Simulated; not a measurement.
# Nd2Cs2Cd2Se6, PBE: a self-consistent calculation at fixed positions

Program: an electronic-structure code (development build), plane waves with its own PAW datasets. The cell is a known structure type with other elements put in, then strained and with its atoms displaced. It was generated, and needn't be a real material.

## Input

Lengths are in Å, energies in eV and positions fractional. Keys for the starting density, mixing and convergence are left out.

```yaml
crystal:
  lattice:
    - [4.204965, -0.009353, 0.010454]
    - [2.119646, -7.684984, 0.000251]
    - [-0.027236, -0.007065, -11.092335]
  atoms:
    - { symbol: Nd, position: [0.993162, 0.005262, 0.99946] }
    - { symbol: Nd, position: [0.995644, 0.001033, 0.496177] }
    - { symbol: Cs, position: [0.736408, 0.517332, 0.748582] }
    - { symbol: Cs, position: [0.265337, 0.476698, 0.251836] }
    - { symbol: Cd, position: [0.455973, 0.088513, 0.751815] }
    - { symbol: Cd, position: [0.562552, 0.917992, 0.250543] }
    - { symbol: Se, position: [0.390119, 0.247633, 0.951964] }
    - { symbol: Se, position: [0.615715, 0.757541, 0.454431] }
    - { symbol: Se, position: [0.609377, 0.765585, 0.050387] }
    - { symbol: Se, position: [0.384373, 0.238796, 0.55015] }
    - { symbol: Se, position: [0.052469, 0.87886, 0.753799] }
    - { symbol: Se, position: [0.951662, 0.116847, 0.245146] }
kpoints:
  mp_grid: { grid: [5, 3, 2], shift: [0.0, 0.5, 0.5] }
magnetization:
  spin_polarized: false
scf:
  occupations: { method: fermi_dirac }
  lower_state_search: "off"
hamiltonian:
  pseudopotentials: { kind: paw }
  xc: pbe
basis:
  ecutwfc: 420
```

## Result

- Free energy: -75339.1969 eV per cell, -6278.2664 eV per atom (its zero depends on the PAW datasets)
- Energy extrapolated to zero smearing: -75338.5438 eV per cell
- Valence electrons: 182
- k-points at the start of the run: 15
- Spin: not polarised

Electrons near each atom are the smooth valence density's integral over a sphere (radii in Å: Nd 1.40, Cs 1.40, Cd 1.40, Se 1.40). The spheres may overlap, only waves up to 11 Å⁻¹ are summed, and the values aren't ionic charges.

| Atom | Electrons |
|---|---|
| Nd 1 | 11.58 |
| Nd 2 | 11.57 |
| Cs 3 | 6.71 |
| Cs 4 | 6.71 |
| Cd 5 | 18.94 |
| Cd 6 | 18.96 |
| Se 7 | 15.12 |
| Se 8 | 15.10 |
| Se 9 | 15.12 |
| Se 10 | 15.14 |
| Se 11 | 15.13 |
| Se 12 | 15.18 |

Long-wave Fourier components of the smooth valence density, as its integral over the cell times exp(-iG·r), in electrons:

| h k l | d, Å | Re | Im |
|---|---|---|---|
| 0 0 1 | 11.092 | 0.76 | -0.05 |
| 0 1 0 | 7.680 | 67.1 | -1.14 |
| 0 1 1 | 6.318 | 15.1 | -1.93 |
| 0 1 -1 | 6.311 | -13.6 | 0.40 |
| 0 0 2 | 5.546 | -7.50 | -0.06 |
| 0 1 2 | 4.499 | -16.1 | 0.19 |
| 0 1 -2 | 4.494 | -15.2 | 0.39 |
| 1 1 0 | 4.060 | -25.7 | 3.22 |
| 1 0 0 | 4.051 | -27.6 | 2.03 |
| 0 2 0 | 3.840 | -7.56 | 0.60 |
| 1 1 -1 | 3.818 | 19.8 | 0.41 |
| 1 0 -1 | 3.812 | -18.8 | 0.88 |
| 1 1 1 | 3.807 | -17.3 | 1.32 |
| 1 0 1 | 3.799 | 18.8 | -0.96 |

This state isn't known to be the ground state.
